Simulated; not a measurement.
# Ag2Se4Pd2, PBE: a self-consistent calculation at fixed positions

Program: an electronic-structure code (development build), plane waves with its own PAW datasets. The cell is a known structure type with other elements put in, then strained and with its atoms displaced. It was generated, and needn't be a real material.

## Input

Lengths are in Å, energies in eV and positions fractional. Keys for the starting density, mixing and convergence are left out.

```yaml
crystal:
  lattice:
    - [-0.02747, 5.860109, -0.032921]
    - [6.006065, -0.02747, 0.153143]
    - [2.849954, 2.946275, -5.171026]
  atoms:
    - { symbol: Ag, position: [0.008677, 0.003782, 0.996619] }
    - { symbol: Ag, position: [0.743254, 0.245378, 0.516166] }
    - { symbol: Se, position: [0.363086, 0.420401, 0.761634] }
    - { symbol: Se, position: [0.584477, 0.122196, 0.260445] }
    - { symbol: Se, position: [0.872296, 0.828568, 0.755805] }
    - { symbol: Se, position: [0.149856, 0.62863, 0.249025] }
    - { symbol: Pd, position: [0.50831, 0.513771, 0.994994], spin: 1, spin_axis: [0.5444, -0.83205, 0.10637] }
    - { symbol: Pd, position: [0.248492, 0.758381, 0.501108], spin: 1, spin_axis: [-0.31746, 0.05597, -0.94662] }
kpoints:
  mp_grid: { grid: [4, 4, 4], shift: [0.5, 0.5, 0.0] }
magnetization:
  noncollinear: true
  spin_orbit: false
scf:
  occupations: { method: cold, width: 0.0279 }
hamiltonian:
  pseudopotentials: { kind: paw }
  xc: pbe
basis:
  ecutwfc: 420
```

## Result

- Free energy: -51002.6885 eV per cell, -6375.3361 eV per atom (its zero depends on the PAW datasets)
- Energy extrapolated to zero smearing: -51002.6885 eV per cell
- Valence electrons: 138
- k-points at the start of the run: 32
- Spin: spinor wavefunctions, with every site's spin moment under 0.01 μB

Electrons near each atom are the smooth valence density's integral over a sphere (radii in Å: Ag 1.40, Se 1.40, Pd 1.40). The spheres may overlap, only waves up to 11 Å⁻¹ are summed, and the values aren't ionic charges.

| Atom | Electrons |
|---|---|
| Ag 1 | 18.08 |
| Ag 2 | 18.06 |
| Se 3 | 15.21 |
| Se 4 | 15.14 |
| Se 5 | 15.35 |
| Se 6 | 15.19 |
| Pd 7 | 17.62 |
| Pd 8 | 17.61 |

Long-wave Fourier components of the smooth valence density, as its integral over the cell times exp(-iG·r), in electrons:

| h k l | d, Å | Re | Im |
|---|---|---|---|
| 0 1 0 | 5.324 | -2.86 | 5.88 |
| 0 0 1 | 5.226 | 0.76 | 2.56 |
| 1 0 1 | 5.135 | -3.12 | 2.21 |
| 0 1 1 | 5.090 | -5.16 | -3.46 |
| 1 0 0 | 5.087 | -2.73 | -3.78 |
| 1 -1 0 | 4.211 | -0.84 | -1.34 |
| 1 1 1 | 4.174 | 0.46 | -0.65 |
| 1 -1 1 | 3.352 | 51.9 | 45.2 |
| 1 1 0 | 3.307 | 49.4 | 42.2 |
| 1 1 2 | 3.217 | 49.1 | -47.7 |
| 1 -1 -1 | 3.210 | 54.5 | -41.5 |
| 0 1 -1 | 3.083 | 1.95 | 7.07 |
| 1 0 2 | 3.009 | 5.22 | 2.52 |
| 0 2 1 | 3.000 | 8.58 | -2.21 |

This state isn't known to be the ground state.
